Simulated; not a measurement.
# Tl4Sn4, r2SCAN: a self-consistent calculation at fixed positions

Program: an electronic-structure code (development build), plane waves with its own PAW datasets. The cell is a known structure type with other elements put in, at an estimated volume. It was generated, and needn't be a real material.

## Input

Lengths are in Å, energies in eV and positions fractional. Keys for the starting density, mixing and convergence are left out.

```yaml
crystal:
  lattice:
    - [6.58244, 0.0, 0.0]
    - [0.0, 7.29125, 0.0]
    - [0.0, 0.0, 4.079102]
  atoms:
    - { symbol: Tl, position: [0.00316, 0.19929, 0.25] }
    - { symbol: Tl, position: [0.99684, 0.80071, 0.75] }
    - { symbol: Tl, position: [0.49684, 0.69929, 0.75] }
    - { symbol: Tl, position: [0.50316, 0.30071, 0.25] }
    - { symbol: Sn, position: [0.19923, 0.57736, 0.2512] }
    - { symbol: Sn, position: [0.80077, 0.42264, 0.7512] }
    - { symbol: Sn, position: [0.30077, 0.07736, 0.7512] }
    - { symbol: Sn, position: [0.69923, 0.92264, 0.2512] }
kpoints:
  mp_grid: { grid: [3, 3, 5], shift: [0.0, 0.0, 0.5] }
magnetization:
  spin_polarized: false
scf:
  occupations: { method: fermi_dirac }
  lower_state_search: "off"
hamiltonian:
  pseudopotentials: { kind: paw }
  xc: r2scan
basis:
  ecutwfc: 500
```

## Result

- Free energy: -69985.4998 eV per cell, -8748.1875 eV per atom (its zero depends on the PAW datasets)
- Energy extrapolated to zero smearing: -69985.4750 eV per cell
- Valence electrons: 108
- k-points at the start of the run: 12
- Spin: not polarised

Electrons near each atom are the smooth valence density's integral over a sphere (radii in Å: Tl 1.40, Sn 1.40). The spheres may overlap, only waves up to 11 Å⁻¹ are summed, and the values aren't ionic charges.

| Atom | Electrons |
|---|---|
| Tl 1 | 11.49 |
| Tl 2 | 11.49 |
| Tl 3 | 11.49 |
| Tl 4 | 11.49 |
| Sn 5 | 12.29 |
| Sn 6 | 12.29 |
| Sn 7 | 12.29 |
| Sn 8 | 12.29 |

Long-wave Fourier components of the smooth valence density, as its integral over the cell times exp(-iG·r), in electrons:

| h k l | d, Å | Re | Im |
|---|---|---|---|
| 1 1 0 | 4.886 | 0.26 | 0.00 |
| 1 -1 0 | 4.886 | 0.26 | 0.00 |
| 0 2 0 | 3.646 | -5.40 | 0.00 |
| 0 1 1 | 3.560 | -13.6 | -0.13 |
| 0 1 -1 | 3.560 | 13.6 | -0.13 |
| 2 0 0 | 3.291 | 2.22 | 0.00 |
| 1 2 0 | 3.189 | -27.2 | 0.00 |
| 1 -2 0 | 3.189 | 27.2 | 0.00 |
| 1 1 1 | 3.131 | 28.2 | -0.21 |
| 1 1 -1 | 3.131 | -28.2 | -0.21 |
| 1 -1 1 | 3.131 | 28.2 | -0.21 |
| 1 -1 -1 | 3.131 | -28.2 | -0.21 |
| 2 1 0 | 3.000 | 8.01 | 0.00 |
| 2 -1 0 | 3.000 | -8.01 | 0.00 |

This state isn't known to be the ground state.
